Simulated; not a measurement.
# Si3Pt9Li3, PBE: a self-consistent calculation at fixed positions

Program: an electronic-structure code (development build), plane waves with its own PAW datasets. The cell is a known structure type with other elements put in, at an estimated volume. It was generated, and needn't be a real material.

## Input

Lengths are in Å, energies in eV and positions fractional. Keys for the starting density, mixing and convergence are left out.

```yaml
crystal:
  lattice:
    - [4.793749, 8.303016, 0.0]
    - [-4.793749, 8.303016, 0.0]
    - [0.0, 0.0, 2.873343]
  atoms:
    - { symbol: Si, position: [0.0, 0.0, 0.5] }
    - { symbol: Si, position: [0.3333, 0.3334, 0.0] }
    - { symbol: Si, position: [0.6667, 0.6666, 0.0] }
    - { symbol: Pt, position: [0.5169, 0.3212, 0.5] }
    - { symbol: Pt, position: [0.3212, 0.1619, 0.5] }
    - { symbol: Pt, position: [0.1619, 0.5169, 0.5] }
    - { symbol: Pt, position: [0.8381, 0.6788, 0.5] }
    - { symbol: Pt, position: [0.4831, 0.8381, 0.5] }
    - { symbol: Pt, position: [0.6788, 0.4831, 0.5] }
    - { symbol: Li, position: [0.3314, 0.6686, 0.0] }
    - { symbol: Li, position: [0.6686, 0.0, 0.0] }
    - { symbol: Li, position: [0.0, 0.3314, 0.0] }
    - { symbol: Pt, position: [0.8221, 0.1779, 0.0] }
    - { symbol: Pt, position: [0.1779, 0.0, 0.0] }
    - { symbol: Pt, position: [0.0, 0.8221, 0.0] }
kpoints:
  mp_grid: { grid: [2, 2, 6], shift: [0.0, 0.0, 0.0] }
magnetization:
  spin_polarized: false
scf:
  occupations: { method: gaussian, width: 0.0192 }
  lower_state_search: "off"
hamiltonian:
  pseudopotentials: { kind: paw }
  xc: pbe
basis:
  ecutwfc: 420
```

## Result

- Free energy: -115235.1549 eV per cell, -7682.3437 eV per atom (its zero depends on the PAW datasets)
- Energy extrapolated to zero smearing: -115235.1533 eV per cell
- Valence electrons: 183
- k-points at the start of the run: 12
- Spin: not polarised

Electrons near each atom are the smooth valence density's integral over a sphere (radii in Å: Si 1.40, Pt 1.40, Li 1.40). The spheres may overlap, only waves up to 11 Å⁻¹ are summed, and the values aren't ionic charges.

| Atom | Electrons |
|---|---|
| Si 1 | 5.38 |
| Si 2 | 5.41 |
| Si 3 | 5.41 |
| Pt 4 | 17.28 |
| Pt 5 | 17.28 |
| Pt 6 | 17.28 |
| Pt 7 | 17.28 |
| Pt 8 | 17.28 |
| Pt 9 | 17.28 |
| Li 10 | 2.61 |
| Li 11 | 2.61 |
| Li 12 | 2.61 |
| Pt 13 | 17.29 |
| Pt 14 | 17.29 |
| Pt 15 | 17.29 |

Long-wave Fourier components of the smooth valence density, as its integral over the cell times exp(-iG·r), in electrons:

| h k l | d, Å | Re | Im |
|---|---|---|---|
| 0 1 0 | 8.303 | 1.28 | 0.00 |
| 1 1 0 | 8.303 | 1.28 | 0.00 |
| 1 0 0 | 8.303 | 1.28 | 0.00 |
| 1 2 0 | 4.794 | 15.4 | -37.7 |
| 1 -1 0 | 4.794 | 15.4 | -37.7 |
| 2 1 0 | 4.794 | 15.4 | 37.7 |
| 0 2 0 | 4.152 | -5.87 | 0.00 |
| 2 2 0 | 4.152 | -5.87 | 0.00 |
| 2 0 0 | 4.152 | -5.87 | 0.00 |
| 1 3 0 | 3.138 | 4.08 | -1.04 |
| 1 -2 0 | 3.138 | 4.08 | -1.04 |
| 2 3 0 | 3.138 | 4.09 | -1.04 |
| 2 -1 0 | 3.138 | 4.09 | -1.04 |
| 3 2 0 | 3.138 | 4.09 | 1.04 |

This state isn't known to be the ground state.
